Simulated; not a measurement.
# In2Yb2, PBE: a self-consistent calculation at fixed positions

Program: an electronic-structure code (development build), plane waves with its own PAW datasets. The cell is a crystal's, with a point defect. It was generated, and needn't be a real material.

## Input

Lengths are in Å, energies in eV and positions fractional. Keys for the starting density, mixing and convergence are left out.

```yaml
crystal:
  lattice:
    - [7.296905, -0.055306, -0.00265]
    - [-0.027653, 3.716273, 0.028614]
    - [-0.001325, 0.028614, 3.63187]
  atoms:
    - { symbol: In, position: [0.248188, 0.509161, 0.499263] }
    - { symbol: Yb, position: [0.739145, 0.480376, 0.539737] }
    - { symbol: Yb, position: [0.01081, 0.01767, 0.964529] }
    - { symbol: In, position: [0.508584, 0.993632, 0.00431] }
kpoints:
  mp_grid: { grid: [3, 5, 5], shift: [0.5, 0.0, 0.5] }
magnetization:
  spin_polarized: false
scf:
  occupations: { method: fermi_dirac }
  lower_state_search: "off"
hamiltonian:
  pseudopotentials: { kind: paw }
  xc: pbe
basis:
  ecutwfc: 420
```

## Result

- Free energy: -38785.9544 eV per cell, -9696.4886 eV per atom (its zero depends on the PAW datasets)
- Energy extrapolated to zero smearing: -38785.8566 eV per cell
- Valence electrons: 74
- k-points at the start of the run: 38
- Spin: not polarised

Electrons near each atom are the smooth valence density's integral over a sphere (radii in Å: In 1.40, Yb 1.40). The spheres may overlap, only waves up to 11 Å⁻¹ are summed, and the values aren't ionic charges.

| Atom | Electrons |
|---|---|
| In 1 | 11.52 |
| Yb 2 | 22.18 |
| Yb 3 | 22.16 |
| In 4 | 11.53 |

Long-wave Fourier components of the smooth valence density, as the integral over the cell of the density times exp(-iG·r), in electrons:

| h k l | d, Å | Re | Im |
|---|---|---|---|
| 1 0 0 | 7.296 | 9.09 | 9.58 |
| 0 1 0 | 3.716 | 0.03 | -3.43 |
| 2 0 0 | 3.648 | -0.05 | -6.15 |
| 0 0 1 | 3.631 | 0.11 | 8.23 |
| 1 -1 0 | 3.331 | 7.63 | -7.60 |
| 1 1 0 | 3.291 | 12.5 | -11.8 |
| 1 0 -1 | 3.252 | 13.7 | -12.9 |
| 1 0 1 | 3.250 | 5.65 | -5.48 |
| 2 -1 0 | 2.623 | 43.2 | -0.62 |
| 0 1 1 | 2.618 | 43.0 | -0.48 |
| 2 1 0 | 2.584 | 41.8 | -0.48 |
| 0 1 -1 | 2.577 | 40.8 | 0.57 |
| 2 0 -1 | 2.575 | 40.6 | -0.03 |
| 2 0 1 | 2.573 | 42.4 | -1.08 |

This state isn't known to be the ground state.
